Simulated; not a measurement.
# Pd12As4, PBE: a self-consistent calculation at fixed positions

Program: an electronic-structure code (development build), plane waves with its own PAW datasets. The cell is a known structure type with other elements put in, then strained and with its atoms displaced. It was generated, and needn't be a real material.

## Input

Lengths are in Å, energies in eV and positions fractional. Keys for the starting density, mixing and convergence are left out.

```yaml
crystal:
  lattice:
    - [6.054255, 0.025336, 0.04013]
    - [0.031591, 7.534931, 0.031579]
    - [0.034719, 0.021912, 5.226774]
  atoms:
    - { symbol: Pd, position: [0.045278, 0.202866, 0.869585] }
    - { symbol: Pd, position: [0.496867, 0.774916, 0.367903] }
    - { symbol: Pd, position: [0.490971, 0.252629, 0.623252] }
    - { symbol: Pd, position: [0.993028, 0.745225, 0.147762] }
    - { symbol: As, position: [0.858058, 0.264705, 0.468511] }
    - { symbol: As, position: [0.614724, 0.755941, 0.964432] }
    - { symbol: As, position: [0.383553, 0.257521, 0.084341] }
    - { symbol: As, position: [0.137227, 0.777273, 0.511511] }
    - { symbol: Pd, position: [0.145959, 0.035106, 0.31327] }
    - { symbol: Pd, position: [0.327159, 0.921658, 0.792206] }
    - { symbol: Pd, position: [0.675497, 0.453807, 0.115161] }
    - { symbol: Pd, position: [0.841171, 0.577021, 0.666685] }
    - { symbol: Pd, position: [0.819653, 0.954745, 0.63376] }
    - { symbol: Pd, position: [0.649667, 0.065631, 0.226592] }
    - { symbol: Pd, position: [0.34351, 0.540554, 0.802633] }
    - { symbol: Pd, position: [0.218942, 0.417675, 0.35237] }
kpoints:
  mp_grid: { grid: [3, 3, 4], shift: [0.5, 0.0, 0.0] }
magnetization:
  spin_polarized: false
scf:
  occupations: { method: fermi_dirac }
  lower_state_search: "off"
hamiltonian:
  pseudopotentials: { kind: paw }
  xc: pbe
basis:
  ecutwfc: 420
```

## Result

- Free energy: -103098.4753 eV per cell, -6443.6547 eV per atom (its zero depends on the PAW datasets)
- Energy extrapolated to zero smearing: -103098.3827 eV per cell
- Valence electrons: 276
- k-points at the start of the run: 19
- Spin: not polarised

Electrons near each atom are the smooth valence density's integral over a sphere (radii in Å: Pd 1.40, As 1.40). The spheres may overlap, only waves up to 11 Å⁻¹ are summed, and the values aren't ionic charges.

| Atom | Electrons |
|---|---|
| Pd 1 | 17.42 |
| Pd 2 | 17.72 |
| Pd 3 | 17.58 |
| Pd 4 | 17.60 |
| As 5 | 14.63 |
| As 6 | 14.84 |
| As 7 | 15.20 |
| As 8 | 15.52 |
| Pd 9 | 17.75 |
| Pd 10 | 17.68 |
| Pd 11 | 17.52 |
| Pd 12 | 17.40 |
| Pd 13 | 17.61 |
| Pd 14 | 17.71 |
| Pd 15 | 17.48 |
| Pd 16 | 17.71 |

Long-wave Fourier components of the smooth valence density, as the integral over the cell of the density times exp(-iG·r), in electrons:

| h k l | d, Å | Re | Im |
|---|---|---|---|
| 0 1 0 | 7.535 | 8.50 | 1.54 |
| 1 0 0 | 6.054 | -8.20 | -5.61 |
| 0 0 1 | 5.226 | -13.8 | -4.60 |
| 1 1 0 | 4.738 | 3.76 | 2.29 |
| 1 -1 0 | 4.700 | 12.2 | -5.05 |
| 0 1 1 | 4.311 | -15.8 | -6.55 |
| 0 1 -1 | 4.278 | -4.60 | 5.84 |
| 1 0 1 | 3.982 | -14.6 | 1.73 |
| 1 0 -1 | 3.930 | -18.5 | 0.88 |
| 0 2 0 | 3.767 | -17.6 | 8.25 |
| 1 1 1 | 3.538 | -3.41 | -10.4 |
| 1 -1 1 | 3.504 | 17.9 | -3.87 |
| 1 -1 -1 | 3.486 | 26.5 | -8.74 |
| 1 1 -1 | 3.483 | -21.5 | -15.0 |

This state isn't known to be the ground state.
